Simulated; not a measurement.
# O, a composed functional: a self-consistent calculation at fixed positions

Program: an electronic-structure code (development build), plane waves with its own PAW datasets. The system is an isolated atom, molecule or cluster in a periodic box.

## Input

Lengths are in Å, energies in eV and positions fractional. Keys for the starting density, mixing and convergence are left out.

```yaml
crystal:
  lattice:
    - [9.825227, 0.0, 0.0]
    - [0.0, 9.109825, 0.0]
    - [0.0, 0.0, 11.682156]
  atoms:
    - { symbol: O, position: [0.424629, 0.45341, 0.015062] }
kpoints:
  mp_grid: { grid: [1, 1, 1], shift: [0.0, 0.0, 0.0] }
magnetization:
  spin_polarized: false
scf:
  occupations: { method: fermi_dirac }
  lower_state_search: "off"
hamiltonian:
  pseudopotentials: { kind: paw }
  xc:
    exchange: { pbe: { weight: 1.0, kappa: 0.553, mu: 0.2253 } }
    correlation: { pbe: { weight: 1.0, beta: 0.0439 } }
basis:
  ecutwfc: 420
```

## Result

- Free energy: -560.4686 eV per cell, -560.4686 eV per atom (its zero depends on the PAW datasets)
- Energy extrapolated to zero smearing: -560.2777 eV per cell
- Valence electrons: 6
- k-points at the start of the run: 1
- Spin: not polarised

Electrons near each atom are the smooth valence density's integral over a sphere (radii in Å: O 0.95). The spheres may overlap, only waves up to 11 Å⁻¹ are summed, and the values aren't ionic charges.

| Atom | Electrons |
|---|---|
| O 1 | 5.00 |

Long-wave Fourier components of the smooth valence density, as its integral over the cell times exp(-iG·r), in electrons:

| h k l | d, Å | Re | Im |
|---|---|---|---|
| 0 0 1 | 11.682 | 5.82 | -0.55 |
| 1 0 0 | 9.825 | -5.15 | -2.64 |
| 0 1 0 | 9.110 | -5.50 | -1.66 |
| 1 0 1 | 7.519 | -5.24 | -2.09 |
| 1 0 -1 | 7.519 | -4.75 | -3.03 |
| 0 1 1 | 7.184 | -5.49 | -1.10 |
| 0 1 -1 | 7.184 | -5.19 | -2.12 |
| 1 1 0 | 6.680 | 4.00 | 3.84 |
| 1 -1 0 | 6.680 | 5.45 | 1.00 |
| 0 0 2 | 5.841 | 5.32 | -1.02 |
| 1 1 1 | 5.799 | 4.23 | 3.36 |
| 1 1 -1 | 5.799 | 3.53 | 4.10 |
| 1 -1 1 | 5.799 | 5.39 | 0.47 |
| 1 -1 -1 | 5.799 | 5.20 | 1.47 |

This state isn't known to be the ground state.
